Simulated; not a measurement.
# Sb4S4I4, PBE: a self-consistent calculation at fixed positions

Program: an electronic-structure code (development build), plane waves with its own PAW datasets. The cell is a known structure type with other elements put in, then strained and with its atoms displaced. It was generated, and needn't be a real material.

## Input

Lengths are in Å, energies in eV and positions fractional. Keys for the starting density, mixing and convergence are left out.

```yaml
crystal:
  lattice:
    - [8.639494, -0.187547, -0.080617]
    - [-0.088987, 4.087038, -0.048036]
    - [-0.096503, -0.121191, 10.494614]
  atoms:
    - { symbol: Sb, position: [0.116943, 0.235416, 0.135632] }
    - { symbol: Sb, position: [0.383127, 0.751313, 0.626312] }
    - { symbol: Sb, position: [0.616613, 0.247146, 0.370238] }
    - { symbol: Sb, position: [0.884861, 0.762693, 0.872044] }
    - { symbol: S, position: [0.841545, 0.250436, 0.047808] }
    - { symbol: S, position: [0.660179, 0.755969, 0.545011] }
    - { symbol: S, position: [0.344098, 0.243991, 0.450353] }
    - { symbol: S, position: [0.170302, 0.769689, 0.950526] }
    - { symbol: I, position: [0.510859, 0.246788, 0.824148] }
    - { symbol: I, position: [0.988924, 0.752673, 0.325029] }
    - { symbol: I, position: [0.022836, 0.237302, 0.672053] }
    - { symbol: I, position: [0.483943, 0.745443, 0.171173] }
kpoints:
  mp_grid: { grid: [2, 5, 2], shift: [0.0, 0.0, 0.0] }
magnetization:
  spin_polarized: false
scf:
  occupations: { method: fermi_dirac, width: 0.0539 }
  lower_state_search: "off"
hamiltonian:
  pseudopotentials: { kind: paw }
  xc: pbe
basis:
  ecutwfc: 420
```

## Result

- Free energy: -59601.2643 eV per cell, -4966.7720 eV per atom (its zero depends on the PAW datasets)
- Energy extrapolated to zero smearing: -59601.2643 eV per cell
- Valence electrons: 152
- k-points at the start of the run: 12
- Spin: not polarised

Electrons near each atom are the smooth valence density's integral over a sphere (radii in Å: Sb 1.40, S 1.32, I 1.40). The spheres may overlap, only waves up to 11 Å⁻¹ are summed, and the values aren't ionic charges.

| Atom | Electrons |
|---|---|
| Sb 1 | 12.83 |
| Sb 2 | 12.84 |
| Sb 3 | 12.86 |
| Sb 4 | 12.81 |
| S 5 | 5.21 |
| S 6 | 5.21 |
| S 7 | 5.23 |
| S 8 | 5.17 |
| I 9 | 15.06 |
| I 10 | 15.07 |
| I 11 | 15.05 |
| I 12 | 15.06 |

Long-wave Fourier components of the smooth valence density, as its integral over the cell times exp(-iG·r), in electrons:

| h k l | d, Å | Re | Im |
|---|---|---|---|
| 0 0 1 | 10.491 | -0.51 | -0.68 |
| 1 0 0 | 8.632 | -0.37 | -1.95 |
| 1 0 -1 | 6.730 | 8.67 | 0.85 |
| 1 0 1 | 6.604 | 9.60 | -0.14 |
| 0 0 2 | 5.245 | -20.1 | -0.41 |
| 1 0 -2 | 4.522 | 25.2 | 1.09 |
| 1 0 2 | 4.445 | -27.0 | 1.25 |
| 2 0 0 | 4.316 | 48.3 | -0.73 |
| 0 1 0 | 4.083 | 3.98 | 0.00 |
| 2 0 -1 | 4.019 | 18.3 | 1.90 |
| 2 0 1 | 3.965 | -18.7 | 1.43 |
| 0 1 -1 | 3.836 | -7.85 | -0.51 |
| 0 1 1 | 3.775 | 8.89 | 1.75 |
| 1 -1 0 | 3.755 | 2.69 | -0.58 |

This state isn't known to be the ground state.
